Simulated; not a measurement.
# Hg2Cl2, PBE with spin-orbit coupling: a self-consistent calculation at fixed positions

Program: an electronic-structure code (development build), plane waves with its own PAW datasets. The cell is strained, with displaced atoms. It was generated, and needn't be a real material.

## Input

Lengths are in Å, energies in eV and positions fractional. Keys for the starting density, mixing and convergence are left out.

```yaml
crystal:
  lattice:
    - [-0.001487, 4.523241, 0.03376]
    - [4.485772, -0.001487, 0.019033]
    - [2.218974, 2.219783, -5.419412]
  atoms:
    - { symbol: Hg, position: [0.147181, 0.140255, 0.744694] }
    - { symbol: Hg, position: [0.875338, 0.867506, 0.235031] }
    - { symbol: Cl, position: [0.341224, 0.352139, 0.339651] }
    - { symbol: Cl, position: [0.643529, 0.679873, 0.656875] }
kpoints:
  mp_grid: { grid: [4, 4, 4], shift: [0.5, 0.0, 0.0] }
magnetization:
  noncollinear: true
  spin_orbit: true
scf:
  occupations: { method: fermi_dirac }
hamiltonian:
  pseudopotentials: { kind: paw_fr }
  xc: pbe
basis:
  ecutwfc: 420
```

## Result

- Free energy: -29868.8641 eV per cell, -7467.2160 eV per atom (its zero depends on the PAW datasets)
- Energy extrapolated to zero smearing: -29868.8641 eV per cell
- Valence electrons: 54
- k-points at the start of the run: 32
- Spin: spinor wavefunctions, with every site's spin moment under 0.01 μB

Electrons near each atom are the smooth valence density's integral over a sphere (radii in Å: Hg 1.40, Cl 1.28). The spheres may overlap, only waves up to 11 Å⁻¹ are summed, and the values aren't ionic charges.

| Atom | Electrons |
|---|---|
| Hg 1 | 18.66 |
| Hg 2 | 18.59 |
| Cl 3 | 6.33 |
| Cl 4 | 6.26 |

Long-wave Fourier components of the smooth valence density, as the integral over the cell of the density times exp(-iG·r), in electrons:

| h k l | d, Å | Re | Im |
|---|---|---|---|
| 0 0 1 | 5.445 | -5.05 | 0.01 |
| 1 0 0 | 4.199 | 14.5 | -1.70 |
| 0 1 0 | 4.160 | 15.1 | 0.02 |
| 1 0 1 | 4.155 | 20.2 | -0.38 |
| 0 1 1 | 4.135 | 19.5 | 1.30 |
| 1 -1 0 | 3.186 | 33.6 | -0.10 |
| 1 1 1 | 3.184 | 33.2 | -1.12 |
| 1 0 -1 | 2.852 | -10.7 | 2.59 |
| 0 1 -1 | 2.834 | -10.8 | 0.82 |
| 1 0 2 | 2.811 | -8.02 | -0.39 |
| 0 1 2 | 2.810 | -7.82 | -1.97 |
| 1 1 0 | 2.768 | -5.61 | 0.44 |
| 1 -1 -1 | 2.755 | -2.05 | -0.51 |
| 1 -1 1 | 2.744 | -2.95 | -0.60 |

This state isn't known to be the ground state.
